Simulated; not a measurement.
# Hg2Bi4S8Se, BLYP: a self-consistent calculation at fixed positions

Program: an electronic-structure code (development build), plane waves with its own PAW datasets. The cell is a crystal's, with a point defect. It was generated, and needn't be a real material.

## Input

Lengths are in Å, energies in eV and positions fractional. Keys for the starting density, mixing and convergence are left out.

```yaml
crystal:
  lattice:
    - [-0.00633, 4.149198, 0.057731]
    - [7.215823, -2.085645, -0.167357]
    - [-0.229548, 1.900111, -12.672555]
  atoms:
    - { symbol: Hg, position: [0.96104, 0.014813, 0.010906] }
    - { symbol: Hg, position: [0.012083, 0.530554, 0.503712] }
    - { symbol: Bi, position: [0.216247, 0.101859, 0.646976] }
    - { symbol: Bi, position: [0.849669, 0.931122, 0.353388] }
    - { symbol: Bi, position: [0.295698, 0.529231, 0.863844] }
    - { symbol: Bi, position: [0.689374, 0.449518, 0.161194] }
    - { symbol: S, position: [0.695051, 0.342397, 0.916538] }
    - { symbol: S, position: [0.300495, 0.679622, 0.052535] }
    - { symbol: S, position: [0.966053, 0.830148, 0.84363] }
    - { symbol: S, position: [0.988488, 0.149791, 0.166743] }
    - { symbol: S, position: [0.657395, 0.835575, 0.572174] }
    - { symbol: S, position: [0.315558, 0.161402, 0.442354] }
    - { symbol: S, position: [0.860319, 0.324113, 0.674106] }
    - { symbol: S, position: [0.154428, 0.631437, 0.312345] }
    - { symbol: Se, position: [0.900538, 0.643201, 0.688497] }
kpoints:
  mp_grid: { grid: [5, 3, 2], shift: [0.5, 0.5, 0.0] }
magnetization:
  spin_polarized: false
scf:
  occupations: { method: cold, width: 0.0235 }
  lower_state_search: "off"
hamiltonian:
  pseudopotentials: { kind: paw }
  xc: blyp
basis:
  ecutwfc: 420
```

## Result

- Free energy: -90114.3418 eV per cell, -6007.6228 eV per atom (its zero depends on the PAW datasets)
- Energy extrapolated to zero smearing: -90114.3420 eV per cell
- Valence electrons: 164
- k-points at the start of the run: 16
- Spin: not polarised

Electrons near each atom are the smooth valence density's integral over a sphere (radii in Å: Hg 1.40, Bi 1.40, S 1.32, Se 1.40). The spheres may overlap, only waves up to 11 Å⁻¹ are summed, and the values aren't ionic charges.

| Atom | Electrons |
|---|---|
| Hg 1 | 18.69 |
| Hg 2 | 18.60 |
| Bi 3 | 12.74 |
| Bi 4 | 12.64 |
| Bi 5 | 12.79 |
| Bi 6 | 12.53 |
| S 7 | 5.35 |
| S 8 | 5.21 |
| S 9 | 5.32 |
| S 10 | 5.43 |
| S 11 | 5.24 |
| S 12 | 5.28 |
| S 13 | 5.45 |
| S 14 | 5.21 |
| Se 15 | 15.16 |

Long-wave Fourier components of the smooth valence density, as its integral over the cell times exp(-iG·r), in electrons:

| h k l | d, Å | Re | Im |
|---|---|---|---|
| 0 0 1 | 12.700 | -5.10 | 13.4 |
| 0 1 0 | 7.214 | -11.7 | 9.33 |
| 0 0 2 | 6.350 | 13.5 | -11.7 |
| 0 1 1 | 6.276 | 1.74 | -16.7 |
| 0 1 -1 | 6.269 | 12.2 | 3.35 |
| 0 1 2 | 4.769 | -1.01 | -0.82 |
| 0 1 -2 | 4.763 | 18.3 | -5.23 |
| 0 0 3 | 4.233 | 11.0 | 0.06 |
| 1 -1 0 | 3.958 | 12.1 | -9.35 |
| 1 0 0 | 3.951 | 46.7 | 8.34 |
| 1 -1 1 | 3.925 | 27.6 | 10.3 |
| 1 0 1 | 3.919 | 1.32 | 8.23 |
| 0 1 3 | 3.653 | 46.5 | -0.11 |
| 0 1 -3 | 3.649 | 39.4 | 12.4 |

This state isn't known to be the ground state.
